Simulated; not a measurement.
# La2CuBrO2, a composed functional: a self-consistent calculation at fixed positions

Program: an electronic-structure code (development build), plane waves with its own PAW datasets. The cell is a known structure type with other elements put in, then strained and with its atoms displaced. It was generated, and needn't be a real material.

## Input

Lengths are in Å, energies in eV and positions fractional. Keys for the starting density, mixing and convergence are left out.

```yaml
crystal:
  lattice:
    - [2.036557, 3.493676, -0.008193]
    - [-2.005272, 3.475614, -0.002766]
    - [-2.028519, 1.137568, 9.393274]
  atoms:
    - { symbol: La, position: [0.728467, 0.522168, 0.243925] }
    - { symbol: La, position: [0.25291, 0.488764, 0.767732] }
    - { symbol: Cu, position: [0.50605, 0.01255, 0.510424], spin: 1.0 }
    - { symbol: Br, position: [0.976806, 0.044654, 0.005178] }
    - { symbol: O, position: [0.418463, 0.121339, 0.312211] }
    - { symbol: O, position: [0.559808, 0.89159, 0.695373] }
kpoints:
  mp_grid: { grid: [5, 5, 2], shift: [0, 0, 0] }
magnetization:
  spin_polarized: true
scf:
  occupations: { method: fermi_dirac }
hamiltonian:
  pseudopotentials: { kind: paw }
  xc: { preset: r2scan0, exx: 0.25 }
basis:
  ecutwfc: 500
```

## Result

- Free energy: -23094.0776 eV per cell, -3849.0129 eV per atom (its zero depends on the PAW datasets)
- Energy extrapolated to zero smearing: -23094.0737 eV per cell
- Valence electrons: 60
- k-points at the start of the run: 26
- Spin: collinear
- Total spin moment of the cell: about 0.0 μB

Electrons near each atom are the smooth valence density's integral over a sphere (radii in Å: La 1.40, Cu 1.40, Br 1.40, O 0.95). The spheres may overlap, only waves up to 11 Å⁻¹ are summed, and the values aren't ionic charges. The spin moments are the program's own, from other spheres that don't overlap.

| Atom | Electrons | Spin moment, μB |
|---|---|---|
| La 1 | 8.15 | -0.04 |
| La 2 | 8.16 | -0.06 |
| Cu 3 | 19.22 | 0.15 |
| Br 4 | 6.21 | -0.02 |
| O 5 | 5.76 | 0.02 |
| O 6 | 5.82 | 0.02 |

Long-wave Fourier components of the smooth valence density, as its integral over the cell times exp(-iG·r), in electrons:

| h k l | d, Å | Re | Im |
|---|---|---|---|
| 0 0 1 | 9.392 | -14.9 | 1.06 |
| 0 0 2 | 4.696 | 0.02 | -1.14 |
| 1 0 0 | 3.481 | -21.5 | 0.47 |
| 1 1 0 | 3.459 | -21.5 | 1.04 |
| 0 1 1 | 3.457 | -20.2 | 1.62 |
| 1 0 -1 | 3.409 | 16.3 | 0.78 |
| 0 1 0 | 3.380 | 16.4 | -2.18 |
| 1 1 1 | 3.380 | 14.8 | -3.22 |
| 1 0 1 | 3.137 | 25.5 | -1.02 |
| 0 0 3 | 3.131 | -5.33 | 2.23 |
| 1 1 -1 | 3.127 | 27.1 | -0.54 |
| 0 1 2 | 3.123 | 24.7 | -4.94 |
| 1 0 -2 | 2.985 | -8.77 | -0.42 |
| 0 1 -1 | 2.962 | -9.99 | -0.56 |

This state isn't known to be the ground state.
